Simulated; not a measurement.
# Mn2Cs2C6N6, a composed functional: a self-consistent calculation at fixed positions

Program: an electronic-structure code (development build), plane waves with its own PAW datasets. The cell is a slab in vacuum. It was generated, and needn't be a real material.

## Input

Lengths are in Å, energies in eV and positions fractional. Keys for the starting density, mixing and convergence are left out.

```yaml
crystal:
  lattice:
    - [7.596695, 0.0, 0.0]
    - [3.760905, 6.251564, 0.0]
    - [0.0, 0.0, 22.68043855]
  atoms:
    - { symbol: Mn, position: [0.276676, 0.194391, 0.55790477], spin: 4.5 }
    - { symbol: Mn, position: [0.583697, 0.559718, 0.42394824], spin: -4.5 }
    - { symbol: Cs, position: [0.624465, 0.506895, 0.62522771] }
    - { symbol: Cs, position: [0.928731, 0.876068, 0.49073646] }
    - { symbol: C, position: [0.327205, 0.69081, 0.37586591] }
    - { symbol: C, position: [0.471436, 0.426687, 0.47386722] }
    - { symbol: C, position: [0.835743, 0.430112, 0.47392152] }
    - { symbol: C, position: [0.694388, 0.689013, 0.3747723] }
    - { symbol: C, position: [0.69539, 0.326623, 0.37559973] }
    - { symbol: C, position: [0.475736, 0.78354, 0.47327409] }
    - { symbol: "N", position: [0.563947, 0.043217, 0.61288282] }
    - { symbol: "N", position: [0.401221, 0.345623, 0.50322949] }
    - { symbol: "N", position: [0.986059, 0.348788, 0.50431071] }
    - { symbol: "N", position: [0.153751, 0.041364, 0.6142609] }
    - { symbol: "N", position: [0.150829, 0.459742, 0.61450169] }
    - { symbol: "N", position: [0.406144, 0.929755, 0.50299873] }
kpoints:
  mp_grid: { grid: [3, 3, 1], shift: [0.0, 0.5, 0.0] }
magnetization:
  spin_polarized: true
scf:
  occupations: { method: cold, width: 0.034 }
hamiltonian:
  pseudopotentials: { kind: paw }
  xc: { exchange: { pbe: 0.51, rpbe: 0.49 }, correlation: lda }
efield:
  axis: 3
  dipole_correction: true
  amplitude: 0.245
basis:
  ecutwfc: 420
```

## Result

- Free energy: -23202.2022 eV per cell, -1450.1376 eV per atom (its zero depends on the PAW datasets)
- Energy extrapolated to zero smearing: -23202.2012 eV per cell
- Valence electrons: 102
- k-points at the start of the run: 5
- Spin: collinear
- Total spin moment of the cell: about -2.0 μB

Electrons near each atom are the smooth valence density's integral over a sphere (radii in Å: Mn 1.40, Cs 1.40, C 1.06, N 1.02). The spheres may overlap, only waves up to 11 Å⁻¹ are summed, and the values aren't ionic charges. The spin moments are the program's own, from other spheres that don't overlap.

| Atom | Electrons | Spin moment, μB |
|---|---|---|
| Mn 1 | 14.27 | 3.12 |
| Mn 2 | 16.36 | -0.04 |
| Cs 3 | 6.67 | -0.01 |
| Cs 4 | 6.68 | -0.01 |
| C 5 | 3.12 | 0.14 |
| C 6 | 4.57 | 0.01 |
| C 7 | 4.50 | 0.01 |
| C 8 | 3.18 | 0.01 |
| C 9 | 3.27 | 0.00 |
| C 10 | 4.90 | 0.01 |
| N 11 | 4.26 | -1.61 |
| N 12 | 5.32 | 0.00 |
| N 13 | 5.27 | 0.00 |
| N 14 | 4.27 | -1.54 |
| N 15 | 4.30 | -1.39 |
| N 16 | 5.47 | -0.01 |

Long-wave Fourier components of the smooth valence density, as its integral over the cell times exp(-iG·r), in electrons:

| h k l | d, Å | Re | Im |
|---|---|---|---|
| 0 0 1 | 22.680 | -88.3 | 3.79 |
| 0 0 2 | 11.340 | 54.7 | -4.88 |
| 0 0 3 | 7.560 | -18.4 | 2.38 |
| 1 0 0 | 6.510 | -23.7 | -4.08 |
| 1 1 0 | 6.475 | -1.81 | -21.6 |
| 1 0 1 | 6.257 | 31.3 | 10.3 |
| 1 0 -1 | 6.257 | 8.40 | -0.29 |
| 0 1 0 | 6.252 | -16.2 | -8.03 |
| 1 1 1 | 6.226 | -1.00 | 5.35 |
| 1 1 -1 | 6.226 | 7.37 | 30.9 |
| 0 1 1 | 6.027 | 24.6 | 17.2 |
| 0 1 -1 | 6.027 | 1.22 | -1.13 |
| 0 0 4 | 5.670 | -4.94 | 2.27 |
| 1 0 2 | 5.646 | -30.1 | -16.2 |

This state isn't known to be the ground state.
